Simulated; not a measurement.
# TeO2Dy2, PBE: a self-consistent calculation at fixed positions

Program: an electronic-structure code (development build), plane waves with its own PAW datasets. The cell is a known structure type with other elements put in, then strained and with its atoms displaced. It was generated, and needn't be a real material.

## Input

Lengths are in Å, energies in eV and positions fractional. Keys for the starting density, mixing and convergence are left out.

```yaml
crystal:
  lattice:
    - [0.094267, 3.943011, 0.062474]
    - [3.920014, 0.094267, 0.074151]
    - [1.889673, 1.919669, -6.084579]
  atoms:
    - { symbol: Te, position: [0.013079, 0.972669, 0.992613] }
    - { symbol: O, position: [0.256901, 0.768197, 0.494144] }
    - { symbol: O, position: [0.779559, 0.247603, 0.475544] }
    - { symbol: Dy, position: [0.290293, 0.300741, 0.32663] }
    - { symbol: Dy, position: [0.676425, 0.681255, 0.703608] }
kpoints:
  mp_grid: { grid: [5, 5, 3], shift: [0.5, 0.5, 0.0] }
magnetization:
  spin_polarized: false
scf:
  occupations: { method: fermi_dirac }
  lower_state_search: "off"
hamiltonian:
  pseudopotentials: { kind: paw }
  xc: pbe
basis:
  ecutwfc: 420
```

## Result

- Free energy: -29325.9440 eV per cell, -5865.1888 eV per atom (its zero depends on the PAW datasets)
- Energy extrapolated to zero smearing: -29325.2475 eV per cell
- Valence electrons: 68
- k-points at the start of the run: 38
- Spin: not polarised

Electrons near each atom are the smooth valence density's integral over a sphere (radii in Å: Te 1.40, O 0.95, Dy 1.40). The spheres may overlap, only waves up to 11 Å⁻¹ are summed, and the values aren't ionic charges.

| Atom | Electrons |
|---|---|
| Te 1 | 14.19 |
| O 2 | 5.70 |
| O 3 | 5.72 |
| Dy 4 | 18.25 |
| Dy 5 | 17.89 |

Long-wave Fourier components of the smooth valence density, as its integral over the cell times exp(-iG·r), in electrons:

| h k l | d, Å | Re | Im |
|---|---|---|---|
| 0 0 1 | 6.147 | -10.5 | 0.80 |
| 1 0 0 | 3.784 | 1.83 | -2.09 |
| 0 1 0 | 3.771 | 1.11 | 1.32 |
| 1 0 1 | 3.718 | -10.2 | -0.59 |
| 0 1 1 | 3.691 | -11.2 | 3.16 |
| 0 0 2 | 3.074 | 0.41 | 6.16 |
| 0 1 -1 | 2.884 | 33.3 | 4.85 |
| 1 0 -1 | 2.884 | 32.0 | 3.94 |
| 1 1 1 | 2.844 | 22.0 | 3.25 |
| 1 0 2 | 2.797 | 30.1 | -1.81 |
| 0 1 2 | 2.780 | 31.6 | -0.39 |
| 1 -1 0 | 2.713 | 23.3 | -0.47 |
| 1 1 0 | 2.631 | -0.40 | -3.35 |
| 1 1 2 | 2.534 | 17.2 | 1.61 |

This state isn't known to be the ground state.
